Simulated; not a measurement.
# Nb6Pb2, revPBE: a self-consistent calculation at fixed positions

Program: an electronic-structure code (development build), plane waves with its own PAW datasets. The cell is strained, with displaced atoms. It was generated, and needn't be a real material.

## Input

Lengths are in Å, energies in eV and positions fractional. Keys for the starting density, mixing and convergence are left out.

```yaml
crystal:
  lattice:
    - [5.353606, -0.066726, -0.017925]
    - [-0.066726, 5.31994, 0.124739]
    - [-0.017925, 0.124739, 5.493121]
  atoms:
    - { symbol: Nb, position: [0.228855, 0.087664, 0.485779] }
    - { symbol: Nb, position: [0.450766, 0.755612, 0.973367] }
    - { symbol: Nb, position: [0.767143, 0.933467, 0.546915] }
    - { symbol: Nb, position: [0.463063, 0.233057, 0.006214] }
    - { symbol: Nb, position: [0.060379, 0.497157, 0.758717] }
    - { symbol: Nb, position: [0.000966, 0.444771, 0.2502] }
    - { symbol: Pb, position: [0.012563, 0.9219, 0.005314] }
    - { symbol: Pb, position: [0.462303, 0.50369, 0.45495] }
kpoints:
  mp_grid: { grid: [4, 4, 4], shift: [0.5, 0.5, 0.0] }
magnetization:
  spin_polarized: false
scf:
  occupations: { method: fermi_dirac }
  lower_state_search: "off"
hamiltonian:
  pseudopotentials: { kind: paw }
  xc: revpbe
basis:
  ecutwfc: 420
```

## Result

- Free energy: -51172.4271 eV per cell, -6396.5534 eV per atom (its zero depends on the PAW datasets)
- Energy extrapolated to zero smearing: -51172.3149 eV per cell
- Valence electrons: 106
- k-points at the start of the run: 32
- Spin: not polarised

Electrons near each atom are the smooth valence density's integral over a sphere (radii in Å: Nb 1.40, Pb 1.40). The spheres may overlap, only waves up to 11 Å⁻¹ are summed, and the values aren't ionic charges.

| Atom | Electrons |
|---|---|
| Nb 1 | 11.70 |
| Nb 2 | 11.64 |
| Nb 3 | 11.35 |
| Nb 4 | 11.45 |
| Nb 5 | 11.57 |
| Nb 6 | 11.55 |
| Pb 7 | 12.50 |
| Pb 8 | 12.51 |

Long-wave Fourier components of the smooth valence density, as its integral over the cell times exp(-iG·r), in electrons:

| h k l | d, Å | Re | Im |
|---|---|---|---|
| 0 0 1 | 5.489 | 1.35 | -0.08 |
| 1 0 0 | 5.352 | 2.85 | -13.1 |
| 0 1 0 | 5.314 | -1.67 | 0.63 |
| 0 1 1 | 3.909 | -2.74 | 8.92 |
| 1 0 -1 | 3.843 | 0.31 | -3.80 |
| 1 0 1 | 3.821 | -0.48 | -2.36 |
| 1 -1 0 | 3.819 | 8.82 | 4.04 |
| 0 1 -1 | 3.733 | 8.77 | 1.82 |
| 1 1 0 | 3.725 | -5.10 | 5.90 |
| 1 -1 -1 | 3.191 | -7.15 | -4.85 |
| 1 1 1 | 3.124 | -1.54 | -0.57 |
| 1 -1 1 | 3.082 | -13.9 | -8.71 |
| 1 1 -1 | 3.043 | 9.20 | 3.82 |
| 0 0 2 | 2.744 | 23.4 | 3.13 |

This state isn't known to be the ground state.
